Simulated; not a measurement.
# Rb2KF6V, PBE: a self-consistent calculation at fixed positions

Program: an electronic-structure code (development build), plane waves with its own PAW datasets. The cell is strained, with displaced atoms. It was generated, and needn't be a real material.

## Input

Lengths are in Å, energies in eV and positions fractional. Keys for the starting density, mixing and convergence are left out.

```yaml
crystal:
  lattice:
    - [0.034076, 4.541632, 4.59165]
    - [4.597024, 0.024031, 4.601695]
    - [4.585384, 4.540037, 0.03567]
  atoms:
    - { symbol: Rb, position: [0.26338, 0.209276, 0.245606] }
    - { symbol: Rb, position: [0.739243, 0.770281, 0.740861] }
    - { symbol: K, position: [0.525473, 0.510603, 0.481982] }
    - { symbol: F, position: [0.773851, 0.215801, 0.243819] }
    - { symbol: F, position: [0.196152, 0.805341, 0.25187] }
    - { symbol: F, position: [0.193317, 0.776238, 0.787629] }
    - { symbol: F, position: [0.78654, 0.241948, 0.755972] }
    - { symbol: F, position: [0.240389, 0.199811, 0.779215] }
    - { symbol: F, position: [0.801933, 0.772527, 0.215857] }
    - { symbol: V, position: [0.00018, 0.030155, 0.988557] }
kpoints:
  mp_grid: { grid: [4, 4, 4], shift: [0.0, 0.5, 0.5] }
magnetization:
  spin_polarized: false
scf:
  occupations: { method: fermi_dirac, width: 0.0449 }
  lower_state_search: "off"
hamiltonian:
  pseudopotentials: { kind: paw }
  xc: pbe
basis:
  ecutwfc: 420
```

## Result

- Free energy: -15845.5824 eV per cell, -1584.5582 eV per atom (its zero depends on the PAW datasets)
- Energy extrapolated to zero smearing: -15845.4997 eV per cell
- Valence electrons: 82
- k-points at the start of the run: 32
- Spin: not polarised

Electrons near each atom are the smooth valence density's integral over a sphere (radii in Å: Rb 1.40, K 1.40, F 0.96, V 1.40). The spheres may overlap, only waves up to 11 Å⁻¹ are summed, and the values aren't ionic charges.

| Atom | Electrons |
|---|---|
| Rb 1 | 7.44 |
| Rb 2 | 7.43 |
| K 3 | 7.92 |
| F 4 | 6.69 |
| F 5 | 6.68 |
| F 6 | 6.67 |
| F 7 | 6.69 |
| F 8 | 6.71 |
| F 9 | 6.68 |
| V 10 | 12.36 |

Long-wave Fourier components of the smooth valence density, as its integral over the cell times exp(-iG·r), in electrons:

| h k l | d, Å | Re | Im |
|---|---|---|---|
| 1 1 1 | 5.302 | 7.38 | -0.74 |
| 0 1 0 | 5.265 | 14.0 | -1.32 |
| 1 0 0 | 5.250 | 12.2 | 1.34 |
| 0 0 1 | 5.247 | 7.94 | -0.25 |
| 1 1 0 | 4.579 | 18.2 | -3.12 |
| 0 1 1 | 4.574 | 17.9 | -2.14 |
| 1 0 1 | 4.529 | 17.9 | -1.84 |
| 1 2 1 | 3.252 | 11.8 | -6.40 |
| 2 1 1 | 3.229 | 13.0 | 2.24 |
| 1 1 2 | 3.226 | 11.9 | 3.12 |
| 1 0 -1 | 3.220 | 13.0 | -2.23 |
| 0 1 -1 | 3.211 | 12.3 | -0.93 |
| 1 -1 0 | 3.210 | 13.4 | -4.90 |
| 2 2 1 | 2.771 | 0.17 | -0.49 |

This state isn't known to be the ground state.
